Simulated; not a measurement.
# SrSi6, r2SCAN: a self-consistent calculation at fixed positions

Program: an electronic-structure code (development build), plane waves with its own PAW datasets. The cell is a slab in vacuum. It was generated, and needn't be a real material.

## Input

Lengths are in Å, energies in eV and positions fractional. Keys for the starting density, mixing and convergence are left out.

```yaml
crystal:
  lattice:
    - [4.946491, 0.0, 0.0]
    - [0.028338, -4.989147, 0.0]
    - [0.0, 0.0, 20.71657451]
  atoms:
    - { symbol: Sr, position: [0.963226, 0.000946, 0.41029949] }
    - { symbol: Si, position: [0.53282, 0.515912, 0.45237076] }
    - { symbol: Si, position: [0.492489, 0.484415, 0.58970051] }
    - { symbol: Si, position: [0.466236, 0.192629, 0.5186396] }
    - { symbol: Si, position: [0.450584, 0.81644, 0.5111874] }
    - { symbol: Si, position: [0.187354, 0.528791, 0.52071004] }
    - { symbol: Si, position: [0.831369, 0.49965, 0.51819538] }
kpoints:
  mp_grid: { grid: [4, 4, 1], shift: [0.5, 0.5, 0.0] }
magnetization:
  spin_polarized: false
scf:
  occupations: { method: fermi_dirac }
  lower_state_search: "off"
hamiltonian:
  pseudopotentials: { kind: paw }
  xc: r2scan
efield:
  axis: 3
  dipole_correction: true
basis:
  ecutwfc: 500
```

## Result

- Free energy: -7374.2386 eV per cell, -1053.4627 eV per atom (its zero depends on the PAW datasets)
- Energy extrapolated to zero smearing: -7374.1936 eV per cell
- Valence electrons: 34
- k-points at the start of the run: 8
- Spin: not polarised

Electrons near each atom are the smooth valence density's integral over a sphere (radii in Å: Sr 1.40, Si 1.40). The spheres may overlap, only waves up to 11 Å⁻¹ are summed, and the values aren't ionic charges.

| Atom | Electrons |
|---|---|
| Sr 1 | 7.97 |
| Si 2 | 4.47 |
| Si 3 | 4.05 |
| Si 4 | 4.67 |
| Si 5 | 4.85 |
| Si 6 | 5.12 |
| Si 7 | 4.67 |

Long-wave Fourier components of the smooth valence density, as its integral over the cell times exp(-iG·r), in electrons:

| h k l | d, Å | Re | Im |
|---|---|---|---|
| 0 0 1 | 20.717 | -30.8 | -2.53 |
| 0 0 2 | 10.358 | 22.6 | 3.90 |
| 0 0 3 | 6.905 | -12.7 | -3.60 |
| 0 0 4 | 5.179 | 4.51 | 1.82 |
| 0 1 0 | 4.989 | -1.47 | 0.43 |
| 1 0 0 | 4.946 | -1.10 | 0.56 |
| 0 1 1 | 4.851 | 2.07 | -4.99 |
| 0 1 -1 | 4.851 | 1.53 | 4.10 |
| 1 0 1 | 4.811 | 2.70 | -4.52 |
| 1 0 -1 | 4.811 | 0.17 | 3.87 |
| 0 1 2 | 4.495 | -3.12 | 7.81 |
| 0 1 -2 | 4.495 | -2.25 | -6.85 |
| 1 0 2 | 4.464 | -4.43 | 6.41 |
| 1 0 -2 | 4.464 | -0.25 | -7.00 |

This state isn't known to be the ground state.
